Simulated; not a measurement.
# Ta4Te4P4Ga, r2SCAN: a self-consistent calculation at fixed positions

Program: an electronic-structure code (development build), plane waves with its own PAW datasets. The cell is a known structure type with other elements put in, at an estimated volume. It was generated, and needn't be a real material.

## Input

Lengths are in Å, energies in eV and positions fractional. Keys for the starting density, mixing and convergence are left out.

```yaml
crystal:
  lattice:
    - [0.0, 5.308918, 5.308918]
    - [5.308918, 0.0, 5.308918]
    - [5.308918, 5.308918, 0.0]
  atoms:
    - { symbol: Ta, position: [0.5985, 0.5985, 0.5985] }
    - { symbol: Ta, position: [0.2045, 0.5985, 0.5985] }
    - { symbol: Ta, position: [0.5985, 0.5985, 0.2045] }
    - { symbol: Ta, position: [0.5985, 0.2045, 0.5985] }
    - { symbol: Te, position: [0.86367, 0.86367, 0.86367] }
    - { symbol: Te, position: [0.40899, 0.86367, 0.86367] }
    - { symbol: Te, position: [0.86367, 0.86367, 0.40899] }
    - { symbol: Te, position: [0.86367, 0.40899, 0.86367] }
    - { symbol: P, position: [0.36673, 0.36673, 0.36673] }
    - { symbol: P, position: [0.89981, 0.36673, 0.36673] }
    - { symbol: P, position: [0.36673, 0.36673, 0.89981] }
    - { symbol: P, position: [0.36673, 0.89981, 0.36673] }
    - { symbol: Ga, position: [0.0, 0.0, 0.0] }
kpoints:
  mp_grid: { grid: [3, 3, 3], shift: [0.0, 0.0, 0.0] }
magnetization:
  spin_polarized: false
scf:
  occupations: { method: fermi_dirac }
  lower_state_search: "off"
hamiltonian:
  pseudopotentials: { kind: paw }
  xc: r2scan
basis:
  ecutwfc: 500
```

## Result

- Free energy: -74587.1405 eV per cell, -5737.4723 eV per atom (its zero depends on the PAW datasets)
- Energy extrapolated to zero smearing: -74587.0120 eV per cell
- Valence electrons: 149
- k-points at the start of the run: 4
- Spin: not polarised

Electrons near each atom are the smooth valence density's integral over a sphere (radii in Å: Ta 1.40, Te 1.40, P 1.39, Ga 1.40). The spheres may overlap, only waves up to 11 Å⁻¹ are summed, and the values aren't ionic charges.

| Atom | Electrons |
|---|---|
| Ta 1 | 11.25 |
| Ta 2 | 11.25 |
| Ta 3 | 11.25 |
| Ta 4 | 11.25 |
| Te 5 | 14.33 |
| Te 6 | 14.33 |
| Te 7 | 14.33 |
| Te 8 | 14.33 |
| P 9 | 4.57 |
| P 10 | 4.57 |
| P 11 | 4.57 |
| P 12 | 4.57 |
| Ga 13 | 12.34 |

Long-wave Fourier components of the smooth valence density, as its integral over the cell times exp(-iG·r), in electrons:

| h k l | d, Å | Re | Im |
|---|---|---|---|
| 0 0 1 | 6.130 | -0.97 | 25.6 |
| 0 1 0 | 6.130 | -0.97 | 25.6 |
| 1 0 0 | 6.130 | -0.97 | 25.6 |
| 1 1 1 | 6.130 | -0.97 | -25.6 |
| 0 1 1 | 5.309 | 15.7 | 0.00 |
| 1 0 1 | 5.309 | 15.7 | 0.00 |
| 1 1 0 | 5.309 | 15.7 | 0.00 |
| 0 1 -1 | 3.754 | 14.6 | 0.00 |
| 1 0 -1 | 3.754 | 14.6 | 0.00 |
| 1 1 2 | 3.754 | 14.6 | 0.00 |
| 1 2 1 | 3.754 | 14.6 | 0.00 |
| 1 -1 0 | 3.754 | 14.6 | 0.00 |
| 2 1 1 | 3.754 | 14.6 | 0.00 |
| 0 1 2 | 3.201 | 3.12 | 18.7 |

This state isn't known to be the ground state.
